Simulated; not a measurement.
# La3In, PBE: a self-consistent calculation at fixed positions

Program: an electronic-structure code (development build), plane waves with its own PAW datasets. The cell matches entry 1538091 of the Crystallography Open Database, at 1.033 times its volume per atom.

## Input

Lengths are in Å, energies in eV and positions fractional. Keys for the starting density, mixing and convergence are left out.

```yaml
crystal:
  lattice:
    - [5.165106, 0.0, 0.0]
    - [0.0, 5.165106, 0.0]
    - [0.0, 0.0, 5.165106]
  atoms:
    - { symbol: La, position: [0.0, 0.5, 0.5] }
    - { symbol: La, position: [0.5, 0.0, 0.5] }
    - { symbol: La, position: [0.5, 0.5, 0.0] }
    - { symbol: In, position: [0.0, 0.0, 0.0] }
kpoints:
  mp_grid: { grid: [4, 4, 4], shift: [0.0, 0.0, 0.0] }
magnetization:
  spin_polarized: false
scf:
  occupations: { method: fermi_dirac }
  lower_state_search: "off"
hamiltonian:
  pseudopotentials: { kind: paw }
  xc: pbe
basis:
  ecutwfc: 420
```

## Result

- Free energy: -24349.3730 eV per cell, -6087.3432 eV per atom (its zero depends on the PAW datasets)
- Energy extrapolated to zero smearing: -24349.2610 eV per cell
- Valence electrons: 46
- k-points at the start of the run: 10
- Spin: not polarised

Electrons near each atom are the smooth valence density's integral over a sphere (radii in Å: La 1.40, In 1.40). The spheres may overlap, only waves up to 11 Å⁻¹ are summed, and the values aren't ionic charges.

| Atom | Electrons |
|---|---|
| La 1 | 8.25 |
| La 2 | 8.25 |
| La 3 | 8.25 |
| In 4 | 11.43 |

Long-wave Fourier components of the smooth valence density, as its integral over the cell times exp(-iG·r), in electrons:

| h k l | d, Å | Re | Im |
|---|---|---|---|
| 0 0 1 | 5.165 | 3.14 | 0.00 |
| 0 1 0 | 5.165 | 3.14 | 0.00 |
| 1 0 0 | 5.165 | 3.14 | 0.00 |
| 0 1 1 | 3.652 | 3.58 | 0.00 |
| 0 1 -1 | 3.652 | 3.58 | 0.00 |
| 1 0 1 | 3.652 | 3.58 | 0.00 |
| 1 0 -1 | 3.652 | 3.58 | 0.00 |
| 1 1 0 | 3.652 | 3.58 | 0.00 |
| 1 -1 0 | 3.652 | 3.58 | 0.00 |
| 1 1 1 | 2.982 | 19.2 | 0.00 |
| 1 1 -1 | 2.982 | 19.2 | 0.00 |
| 1 -1 1 | 2.982 | 19.2 | 0.00 |
| 1 -1 -1 | 2.982 | 19.2 | 0.00 |
| 0 0 2 | 2.583 | 15.4 | 0.00 |

This state isn't known to be the ground state.
